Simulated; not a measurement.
# C5Pd, r2SCAN: a self-consistent calculation at fixed positions

Program: an electronic-structure code (development build), plane waves with its own PAW datasets. The cell is a known structure type with other elements put in, then strained and with its atoms displaced. It was generated, and needn't be a real material.

## Input

Lengths are in Å, energies in eV and positions fractional. Keys for the starting density, mixing and convergence are left out.

```yaml
crystal:
  lattice:
    - [0.000568, 2.855614, 2.858769]
    - [2.864253, -0.006334, 2.86567]
    - [2.871165, 2.869429, -0.013246]
  atoms:
    - { symbol: C, position: [0.605858, 0.60099, 0.607676] }
    - { symbol: C, position: [0.100327, 0.624636, 0.617998] }
    - { symbol: C, position: [0.619539, 0.618225, 0.164834] }
    - { symbol: C, position: [0.67433, 0.193696, 0.553518] }
    - { symbol: Pd, position: [0.959333, 0.051312, 0.015429] }
    - { symbol: C, position: [0.232155, 0.207738, 0.287736] }
kpoints:
  mp_grid: { grid: [5, 5, 5], shift: [0.0, 0.5, 0.0] }
magnetization:
  spin_polarized: false
scf:
  occupations: { method: methfessel_paxton, width: 0.2653 }
  lower_state_search: "off"
hamiltonian:
  pseudopotentials: { kind: paw }
  xc: r2scan
basis:
  ecutwfc: 500
```

## Result

- Free energy: -8222.1953 eV per cell, -1370.3659 eV per atom (its zero depends on the PAW datasets)
- Energy extrapolated to zero smearing: -8222.1962 eV per cell
- Valence electrons: 38
- k-points at the start of the run: 63
- Spin: not polarised

Electrons near each atom are the smooth valence density's integral over a sphere (radii in Å: C 1.06, Pd 1.40). The spheres may overlap, only waves up to 11 Å⁻¹ are summed, and the values aren't ionic charges.

| Atom | Electrons |
|---|---|
| C 1 | 3.79 |
| C 2 | 3.50 |
| C 3 | 3.79 |
| C 4 | 3.95 |
| Pd 5 | 17.67 |
| C 6 | 3.34 |

Long-wave Fourier components of the smooth valence density, as its integral over the cell times exp(-iG·r), in electrons:

| h k l | d, Å | Re | Im |
|---|---|---|---|
| 0 0 1 | 3.324 | 7.12 | -1.61 |
| 0 1 0 | 3.313 | 7.82 | -3.75 |
| 1 1 1 | 3.304 | 7.44 | -2.06 |
| 1 0 0 | 3.303 | 9.30 | 4.70 |
| 1 1 0 | 2.869 | 11.0 | -1.99 |
| 0 1 1 | 2.867 | 9.10 | -4.54 |
| 1 0 1 | 2.866 | 9.72 | 1.92 |
| 0 1 -1 | 2.035 | 8.83 | -0.57 |
| 1 0 -1 | 2.030 | 7.98 | 1.76 |
| 1 1 2 | 2.030 | 8.56 | -1.72 |
| 1 2 1 | 2.026 | 8.04 | -2.87 |
| 1 -1 0 | 2.024 | 7.46 | 3.69 |
| 2 1 1 | 2.020 | 8.66 | -0.83 |
| 1 1 -1 | 1.734 | 6.52 | -1.46 |

This state isn't known to be the ground state.
